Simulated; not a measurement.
# Rb3Mo3Ge2, r2SCAN: a self-consistent calculation at fixed positions

Program: an electronic-structure code (development build), plane waves with its own PAW datasets. The cell is a known structure type with other elements put in, at an estimated volume. It was generated, and needn't be a real material.

## Input

Lengths are in Å, energies in eV and positions fractional. Keys for the starting density, mixing and convergence are left out.

```yaml
crystal:
  lattice:
    - [3.128649, 5.418977, 0.0]
    - [-3.128649, 5.418977, 0.0]
    - [-3.128649, 1.806323, 7.021615]
  atoms:
    - { symbol: Rb, position: [0.5, 0.0, 0.5] }
    - { symbol: Rb, position: [0.0813, 0.8374, 0.2439] }
    - { symbol: Rb, position: [0.9187, 0.1626, 0.7561] }
    - { symbol: Mo, position: [0.5, 0.5, 0.0] }
    - { symbol: Mo, position: [0.0, 0.5, 0.0] }
    - { symbol: Mo, position: [0.5, 0.0, 0.0] }
    - { symbol: Ge, position: [0.2471, 0.5058, 0.7413] }
    - { symbol: Ge, position: [0.7529, 0.4942, 0.2587] }
kpoints:
  mp_grid: { grid: [4, 4, 3], shift: [0.0, 0.0, 0.0] }
magnetization:
  spin_polarized: false
scf:
  occupations: { method: fermi_dirac, width: 0.018 }
  lower_state_search: "off"
hamiltonian:
  pseudopotentials: { kind: paw }
  xc: r2scan
basis:
  ecutwfc: 500
```

## Result

- Free energy: -33335.2423 eV per cell, -4166.9053 eV per atom (its zero depends on the PAW datasets)
- Energy extrapolated to zero smearing: -33335.2378 eV per cell
- Valence electrons: 97
- k-points at the start of the run: 17
- Spin: not polarised

Electrons near each atom are the smooth valence density's integral over a sphere (radii in Å: Rb 1.40, Mo 1.40, Ge 1.40). The spheres may overlap, only waves up to 11 Å⁻¹ are summed, and the values aren't ionic charges.

| Atom | Electrons |
|---|---|
| Rb 1 | 7.46 |
| Rb 2 | 7.52 |
| Rb 3 | 7.52 |
| Mo 4 | 12.37 |
| Mo 5 | 12.37 |
| Mo 6 | 12.37 |
| Ge 7 | 13.08 |
| Ge 8 | 13.08 |

Long-wave Fourier components of the smooth valence density, as its integral over the cell times exp(-iG·r), in electrons:

| h k l | d, Å | Re | Im |
|---|---|---|---|
| 0 0 1 | 7.022 | 29.0 | 0.00 |
| 0 1 1 | 5.248 | -5.90 | 0.00 |
| 1 0 0 | 5.248 | -5.90 | 0.00 |
| 1 1 0 | 5.248 | -5.90 | 0.00 |
| 0 1 0 | 4.819 | -21.8 | 0.00 |
| 1 0 -1 | 4.819 | -21.8 | 0.00 |
| 1 1 1 | 4.819 | -21.8 | 0.00 |
| 0 1 2 | 3.777 | 12.8 | 0.00 |
| 1 0 1 | 3.777 | 12.8 | 0.00 |
| 1 1 -1 | 3.777 | 12.8 | 0.00 |
| 0 0 2 | 3.511 | 0.53 | 0.00 |
| 0 1 -1 | 3.326 | -19.1 | 0.00 |
| 1 0 -2 | 3.326 | -19.1 | 0.00 |
| 1 1 2 | 3.326 | -19.1 | 0.00 |

This state isn't known to be the ground state.
